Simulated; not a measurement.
# Mo2Cl6, r2SCAN +U with spin-orbit coupling: a self-consistent calculation at fixed positions

Program: an electronic-structure code (development build), plane waves with its own PAW datasets. The cell is a known structure type with other elements put in, at an estimated volume. It was generated, and needn't be a real material.

## Input

Lengths are in Å, energies in eV and positions fractional. Keys for the starting density, mixing and convergence are left out.

```yaml
crystal:
  lattice:
    - [3.553215, 6.154347, 0.0]
    - [-3.553215, 6.154347, 0.0]
    - [0.0, 0.0, 4.03298]
  atoms:
    - { symbol: Mo, position: [0.3333, 0.3334, 0.25], spin: 2, spin_axis: [0.5, 0.86603, 0.0] }
    - { symbol: Mo, position: [0.6666, 0.6667, 0.75], spin: 2, spin_axis: [0.5, 0.86603, 0.0] }
    - { symbol: Cl, position: [0.3882, 0.9136, 0.25] }
    - { symbol: Cl, position: [0.0864, 0.3018, 0.75] }
    - { symbol: Cl, position: [0.6982, 0.3882, 0.25] }
    - { symbol: Cl, position: [0.6118, 0.0864, 0.75] }
    - { symbol: Cl, position: [0.9136, 0.6982, 0.25] }
    - { symbol: Cl, position: [0.3018, 0.6118, 0.75] }
kpoints:
  mp_grid: { grid: [3, 3, 5], shift: [0.0, 0.0, 0.0] }
magnetization:
  noncollinear: true
  spin_orbit: true
scf:
  occupations: { method: fermi_dirac, width: 0.0414 }
hamiltonian:
  pseudopotentials: { kind: paw_fr }
  xc: r2scan
  hubbard:
    projectors: all-electron-ortho-atomic
    sites: [{ species: Mo, l: d, u_eff: 3.6 }]
basis:
  ecutwfc: 500
```

## Result

- Free energy: -16422.4935 eV per cell, -2052.8117 eV per atom (its zero depends on the PAW datasets)
- Energy extrapolated to zero smearing: -16422.4935 eV per cell
- Valence electrons: 70
- k-points at the start of the run: 25
- Spin: spinor wavefunctions
- Total spin moment of the cell: about (3.0, 5.2, 0.0) μB

Electrons near each atom are the smooth valence density's integral over a sphere (radii in Å: Mo 1.40, Cl 1.28). The spheres may overlap, only waves up to 11 Å⁻¹ are summed, and the values aren't ionic charges. The spin moments are the program's own, under a smooth weight round each atom that overlaps its neighbours', so an atom can show some of a neighbour's spin and they needn't add up to the total.

| Atom | Electrons | Spin moment (x, y, z), μB |
|---|---|---|
| Mo 1 | 11.90 | 1.13, 1.95, 0.00 |
| Mo 2 | 11.90 | 1.13, 1.95, 0.00 |
| Cl 3 | 6.23 | 0.00, 0.00, 0.00 |
| Cl 4 | 6.23 | 0.00, 0.00, 0.00 |
| Cl 5 | 6.23 | 0.00, 0.00, 0.00 |
| Cl 6 | 6.23 | 0.00, 0.00, 0.00 |
| Cl 7 | 6.23 | 0.00, 0.00, 0.00 |
| Cl 8 | 6.23 | 0.00, 0.00, 0.00 |

Eigenvalues of the Hubbard occupation matrices (spin and orbital together):

- Mo 1 4d: 0.10 0.10 0.10 0.17 0.17 0.36 0.36 0.98 0.98 0.99
- Mo 2 4d: 0.10 0.10 0.10 0.17 0.17 0.36 0.36 0.98 0.98 0.99

Long-wave Fourier components of the smooth valence density, as the integral over the cell of the density times exp(-iG·r), in electrons:

| h k l | d, Å | Re | Im |
|---|---|---|---|
| 0 1 0 | 6.154 | -14.3 | 0.00 |
| 1 0 0 | 6.154 | -14.3 | 0.00 |
| 1 1 0 | 6.154 | -14.3 | 0.00 |
| 1 -1 0 | 3.553 | 7.74 | 0.01 |
| 1 2 0 | 3.553 | 7.74 | -0.01 |
| 2 1 0 | 3.553 | 7.73 | 0.01 |
| 0 1 1 | 3.373 | -7.88 | 0.00 |
| 0 1 -1 | 3.373 | 7.88 | 0.00 |
| 1 0 1 | 3.373 | -7.88 | 0.00 |
| 1 0 -1 | 3.373 | 7.88 | 0.00 |
| 1 1 1 | 3.373 | 7.88 | 0.00 |
| 1 1 -1 | 3.373 | -7.88 | 0.00 |
| 0 2 0 | 3.077 | -8.74 | 0.00 |
| 2 0 0 | 3.077 | -8.74 | 0.00 |

This state isn't known to be the ground state.
